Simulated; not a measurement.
# Ag4S6Ge2, r2SCAN: a self-consistent calculation at fixed positions

Program: an electronic-structure code (development build), plane waves with its own PAW datasets. The cell is a slab in vacuum. It was generated, and needn't be a real material.

## Input

Lengths are in Å, energies in eV and positions fractional. Keys for the starting density, mixing and convergence are left out.

```yaml
crystal:
  lattice:
    - [6.733602, 0.0, 0.0]
    - [3.03708, 8.521126, 0.0]
    - [0.0, 0.0, 15.482347]
  atoms:
    - { symbol: Ag, position: [0.127987, 0.201965, 0.136569] }
    - { symbol: Ag, position: [0.07979, 0.665308, 0.106331] }
    - { symbol: Ag, position: [0.725657, 0.063717, 0.053413] }
    - { symbol: Ag, position: [0.468344, 0.803382, 0.19074] }
    - { symbol: S, position: [0.435593, 0.568296, 0.150862] }
    - { symbol: S, position: [0.839076, 0.138251, 0.187703] }
    - { symbol: S, position: [0.972748, 0.450637, 0.022879] }
    - { symbol: S, position: [0.29123, 0.347671, 0.248536] }
    - { symbol: S, position: [0.853691, 0.795348, 0.22713] }
    - { symbol: S, position: [0.372896, 0.005234, 0.048174] }
    - { symbol: Ge, position: [0.606618, 0.33229, 0.221217] }
    - { symbol: Ge, position: [0.63045, 0.503397, 0.03] }
kpoints:
  mp_grid: { grid: [3, 2, 1], shift: [0.5, 0.5, 0.0] }
magnetization:
  spin_polarized: false
scf:
  occupations: { method: fermi_dirac, width: 0.0445 }
  lower_state_search: "off"
hamiltonian:
  pseudopotentials: { kind: paw }
  xc: r2scan
basis:
  ecutwfc: 500
```

## Result

- Free energy: -44450.7410 eV per cell, -3704.2284 eV per atom (its zero depends on the PAW datasets)
- Energy extrapolated to zero smearing: -44450.7011 eV per cell
- Valence electrons: 140
- k-points at the start of the run: 3
- Spin: not polarised

Electrons near each atom are the smooth valence density's integral over a sphere (radii in Å: Ag 1.40, S 1.32, Ge 1.40). The spheres may overlap, only waves up to 11 Å⁻¹ are summed, and the values aren't ionic charges.

| Atom | Electrons |
|---|---|
| Ag 1 | 18.09 |
| Ag 2 | 18.04 |
| Ag 3 | 17.91 |
| Ag 4 | 17.97 |
| S 5 | 5.57 |
| S 6 | 5.62 |
| S 7 | 5.25 |
| S 8 | 5.30 |
| S 9 | 5.06 |
| S 10 | 5.15 |
| Ge 11 | 13.44 |
| Ge 12 | 12.87 |

Long-wave Fourier components of the smooth valence density, as the integral over the cell of the density times exp(-iG·r), in electrons:

| h k l | d, Å | Re | Im |
|---|---|---|---|
| 0 0 1 | 15.482 | 84.9 | -89.5 |
| 0 1 0 | 8.521 | -3.72 | -5.80 |
| 0 0 2 | 7.741 | -4.06 | -81.8 |
| 0 1 1 | 7.465 | -3.75 | -1.69 |
| 0 1 -1 | 7.465 | 1.33 | -3.54 |
| 1 0 0 | 6.343 | -9.58 | 8.41 |
| 1 1 0 | 6.177 | 8.22 | -0.21 |
| 1 0 1 | 5.869 | -1.13 | 17.9 |
| 1 0 -1 | 5.869 | 3.13 | -0.31 |
| 1 1 1 | 5.737 | 2.80 | -6.12 |
| 1 1 -1 | 5.737 | 4.96 | 5.84 |
| 0 1 2 | 5.730 | 1.07 | -4.21 |
| 0 1 -2 | 5.730 | -1.42 | 2.25 |
| 0 0 3 | 5.161 | -26.2 | -22.8 |

This state isn't known to be the ground state.
